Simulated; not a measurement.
# NOCH5, a composed functional: a self-consistent calculation at fixed positions

Program: an electronic-structure code (development build), plane waves with its own PAW datasets. The system is an isolated atom, molecule or cluster in a periodic box.

## Input

Lengths are in Å, energies in eV and positions fractional. Keys for the starting density, mixing and convergence are left out.

```yaml
crystal:
  lattice:
    - [10.772195, 0.0, 0.0]
    - [0.0, 9.018176, 0.0]
    - [0.0, 0.0, 9.021047]
  atoms:
    - { symbol: "N", position: [0.382040558, 0.542803604, 0.44822226] }
    - { symbol: O, position: [0.489665384, 0.598612909, 0.439444769] }
    - { symbol: C, position: [0.572891334, 0.485803608, 0.490879136] }
    - { symbol: H, position: [0.344680297, 0.531395161, 0.561046605] }
    - { symbol: H, position: [0.327981377, 0.608226813, 0.391648486] }
    - { symbol: H, position: [0.554431009, 0.438804103, 0.608351514] }
    - { symbol: H, position: [0.574820299, 0.391773187, 0.413687493] }
    - { symbol: H, position: [0.672018623, 0.530718665, 0.497923961] }
kpoints:
  mp_grid: { grid: [1, 1, 1], shift: [0.0, 0.0, 0.0] }
magnetization:
  spin_polarized: false
scf:
  occupations: { method: fixed }
  lower_state_search: "off"
hamiltonian:
  pseudopotentials: { kind: paw }
  xc: { exchange: { pbe: 0.19, rpbe: 0.81 }, correlation: lda }
basis:
  ecutwfc: 420
```

## Result

- Free energy: -1306.4770 eV per cell, -163.3096 eV per atom (its zero depends on the PAW datasets)
- Valence electrons: 20
- k-points at the start of the run: 1
- Spin: not polarised

Electrons near each atom are the smooth valence density's integral over a sphere (radii in Å: N 1.02, O 0.95, C 1.06, H 0.66). The spheres may overlap, only waves up to 11 Å⁻¹ are summed, and the values aren't ionic charges.

| Atom | Electrons |
|---|---|
| N 1 | 5.88 |
| O 2 | 6.17 |
| C 3 | 4.60 |
| H 4 | 0.85 |
| H 5 | 1.07 |
| H 6 | 0.82 |
| H 7 | 0.89 |
| H 8 | 0.83 |

Long-wave Fourier components of the smooth valence density, as its integral over the cell times exp(-iG·r), in electrons:

| h k l | d, Å | Re | Im |
|---|---|---|---|
| 1 0 0 | 10.772 | -16.1 | -1.99 |
| 0 0 1 | 9.021 | -17.7 | -4.13 |
| 0 1 0 | 9.018 | -17.2 | 4.27 |
| 1 0 1 | 6.916 | 13.1 | 5.06 |
| 1 0 -1 | 6.916 | 15.6 | -1.77 |
| 1 1 0 | 6.915 | 15.7 | -1.85 |
| 1 -1 0 | 6.915 | 11.8 | 5.23 |
| 0 1 1 | 6.378 | 17.0 | -0.51 |
| 0 1 -1 | 6.378 | 13.6 | -7.18 |
| 1 1 1 | 5.488 | -14.3 | -1.49 |
| 1 1 -1 | 5.488 | -13.5 | 5.11 |
| 1 -1 1 | 5.488 | -8.03 | -6.79 |
| 1 -1 -1 | 5.488 | -13.2 | -2.41 |
| 2 0 0 | 5.386 | 7.82 | 1.98 |

This state isn't known to be the ground state.
